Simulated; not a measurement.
# B3N6LiSr4, r2SCAN: a self-consistent calculation at fixed positions

Program: an electronic-structure code (development build), plane waves with its own PAW datasets. The cell is strained, with displaced atoms. It was generated, and needn't be a real material.

## Input

Lengths are in Å, energies in eV and positions fractional. Keys for the starting density, mixing and convergence are left out.

```yaml
crystal:
  lattice:
    - [-3.891995, 3.78246, 3.813416]
    - [3.853988, -3.668347, 3.661297]
    - [3.910433, 3.686785, -3.699303]
  atoms:
    - { symbol: B, position: [0.019906, 0.50947, 0.493975] }
    - { symbol: B, position: [0.513538, 0.993542, 0.49903] }
    - { symbol: B, position: [0.497269, 0.514158, 0.997643] }
    - { symbol: "N", position: [0.972326, 0.299488, 0.327525] }
    - { symbol: "N", position: [0.311747, 0.97074, 0.305834] }
    - { symbol: "N", position: [0.986651, 0.680069, 0.679705] }
    - { symbol: "N", position: [0.692276, 0.002247, 0.68384] }
    - { symbol: "N", position: [0.32802, 0.308883, 0.019154] }
    - { symbol: "N", position: [0.683946, 0.674505, 0.036543] }
    - { symbol: Li, position: [0.991406, 0.978635, 0.980357] }
    - { symbol: Sr, position: [0.497297, 0.506833, 0.480131] }
    - { symbol: Sr, position: [0.472205, 0.978003, 0.01543] }
    - { symbol: Sr, position: [0.016249, 0.012309, 0.507282] }
    - { symbol: Sr, position: [0.999651, 0.48696, 0.985514] }
kpoints:
  mp_grid: { grid: [4, 4, 4], shift: [0.5, 0.0, 0.5] }
magnetization:
  spin_polarized: false
scf:
  occupations: { method: methfessel_paxton, width: 0.0964 }
  lower_state_search: "off"
hamiltonian:
  pseudopotentials: { kind: paw }
  xc: r2scan
basis:
  ecutwfc: 500
```

## Result

- Free energy: -17219.3416 eV per cell, -1229.9530 eV per atom (its zero depends on the PAW datasets)
- Energy extrapolated to zero smearing: -17219.3416 eV per cell
- Valence electrons: 82
- k-points at the start of the run: 32
- Spin: not polarised

Electrons near each atom are the smooth valence density's integral over a sphere (radii in Å: B 1.15, N 1.02, Li 1.40, Sr 1.40). The spheres may overlap, only waves up to 11 Å⁻¹ are summed, and the values aren't ionic charges.

| Atom | Electrons |
|---|---|
| B 1 | 3.94 |
| B 2 | 4.28 |
| B 3 | 4.61 |
| N 4 | 5.11 |
| N 5 | 5.04 |
| N 6 | 4.91 |
| N 7 | 5.11 |
| N 8 | 4.95 |
| N 9 | 5.28 |
| Li 10 | 2.67 |
| Sr 11 | 8.06 |
| Sr 12 | 8.09 |
| Sr 13 | 8.08 |
| Sr 14 | 8.06 |

Long-wave Fourier components of the smooth valence density, as the integral over the cell of the density times exp(-iG·r), in electrons:

| h k l | d, Å | Re | Im |
|---|---|---|---|
| 1 0 -1 | 5.411 | 0.75 | -4.89 |
| 0 0 1 | 5.395 | 1.79 | -2.05 |
| 1 -1 0 | 5.368 | 1.53 | 0.35 |
| 1 0 0 | 5.364 | 2.07 | -0.77 |
| 0 1 0 | 5.357 | 2.25 | 1.26 |
| 0 1 -1 | 5.203 | 0.68 | 0.30 |
| 1 -1 -1 | 3.882 | -5.22 | -1.00 |
| 1 1 -1 | 3.736 | -4.40 | 0.06 |
| 1 -1 1 | 3.733 | -5.34 | -1.78 |
| 2 -1 -1 | 3.150 | -11.2 | 1.47 |
| 0 1 1 | 3.139 | -9.18 | 0.86 |
| 1 0 -2 | 3.127 | -9.89 | -3.73 |
| 2 0 -1 | 3.109 | -10.4 | 2.08 |
| 1 0 1 | 3.100 | -10.7 | 2.00 |

This state isn't known to be the ground state.
